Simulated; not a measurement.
# O2Nd2F2, PBE +U: a self-consistent calculation at fixed positions

Program: an electronic-structure code (development build), plane waves with its own PAW datasets. The cell is strained, with displaced atoms. It was generated, and needn't be a real material.

## Input

Lengths are in Å, energies in eV and positions fractional. Keys for the starting density, mixing and convergence are left out.

```yaml
crystal:
  lattice:
    - [1.953942, 3.395895, -0.002818]
    - [-2.059256, 3.456698, -0.047113]
    - [0.108473, -2.331946, 6.529926]
  atoms:
    - { symbol: O, position: [0.135296, 0.199169, 0.39102] }
    - { symbol: O, position: [0.914956, 0.838765, 0.606314] }
    - { symbol: Nd, position: [0.306464, 0.220841, 0.764068], spin: 3.0 }
    - { symbol: Nd, position: [0.743745, 0.84127, 0.289226], spin: -3.0 }
    - { symbol: F, position: [0.307468, 0.366346, 0.097111] }
    - { symbol: F, position: [0.704344, 0.602319, 0.902098] }
kpoints:
  mp_grid: { grid: [5, 5, 3], shift: [0.5, 0.5, 0.0] }
magnetization:
  spin_polarized: true
scf:
  occupations: { method: fermi_dirac, width: 0.0222 }
hamiltonian:
  pseudopotentials: { kind: paw }
  xc: pbe
  hubbard:
    projectors: all-electron-ortho-atomic
    sites: [{ species: Nd, l: f, u: 8.02, j: 0.78 }]
basis:
  ecutwfc: 420
```

## Result

- Free energy: -17424.5211 eV per cell, -2904.0869 eV per atom (its zero depends on the PAW datasets)
- Energy extrapolated to zero smearing: -17424.5211 eV per cell
- Valence electrons: 54
- k-points at the start of the run: 38
- Spin: collinear
- Total spin moment of the cell: about 0.0 μB

Electrons near each atom are the smooth valence density's integral over a sphere (radii in Å: O 0.95, Nd 1.40, F 0.96). The spheres may overlap, only waves up to 11 Å⁻¹ are summed, and the values aren't ionic charges. The spin moments are the program's own, from other spheres that don't overlap.

| Atom | Electrons | Spin moment, μB |
|---|---|---|
| O 1 | 5.69 | 0.01 |
| O 2 | 5.71 | -0.01 |
| Nd 3 | 11.45 | 2.84 |
| Nd 4 | 11.62 | -2.80 |
| F 5 | 6.77 | 0.00 |
| F 6 | 6.75 | 0.00 |

Long-wave Fourier components of the smooth valence density, as its integral over the cell times exp(-iG·r), in electrons:

| h k l | d, Å | Re | Im |
|---|---|---|---|
| 0 0 1 | 6.512 | 0.05 | 0.20 |
| 0 1 0 | 3.437 | 1.17 | -2.45 |
| 1 1 -1 | 3.381 | -3.91 | -2.57 |
| 1 0 0 | 3.372 | 0.91 | -0.59 |
| 0 1 -1 | 3.329 | -14.3 | -0.11 |
| 0 0 2 | 3.256 | -7.53 | 4.70 |
| 1 1 0 | 3.218 | -20.1 | 5.19 |
| 1 0 -1 | 3.213 | -12.3 | 0.08 |
| 1 1 -2 | 2.823 | -7.00 | 1.72 |
| 1 0 1 | 2.815 | -5.96 | -2.23 |
| 0 1 1 | 2.814 | -8.28 | -4.06 |
| 0 1 -2 | 2.645 | -5.08 | 0.91 |
| 1 1 1 | 2.558 | 0.96 | -0.27 |
| 1 0 -2 | 2.557 | 7.67 | 0.91 |

This state isn't known to be the ground state. An open f shell has many self-consistent states, and a run often ends in a higher one.
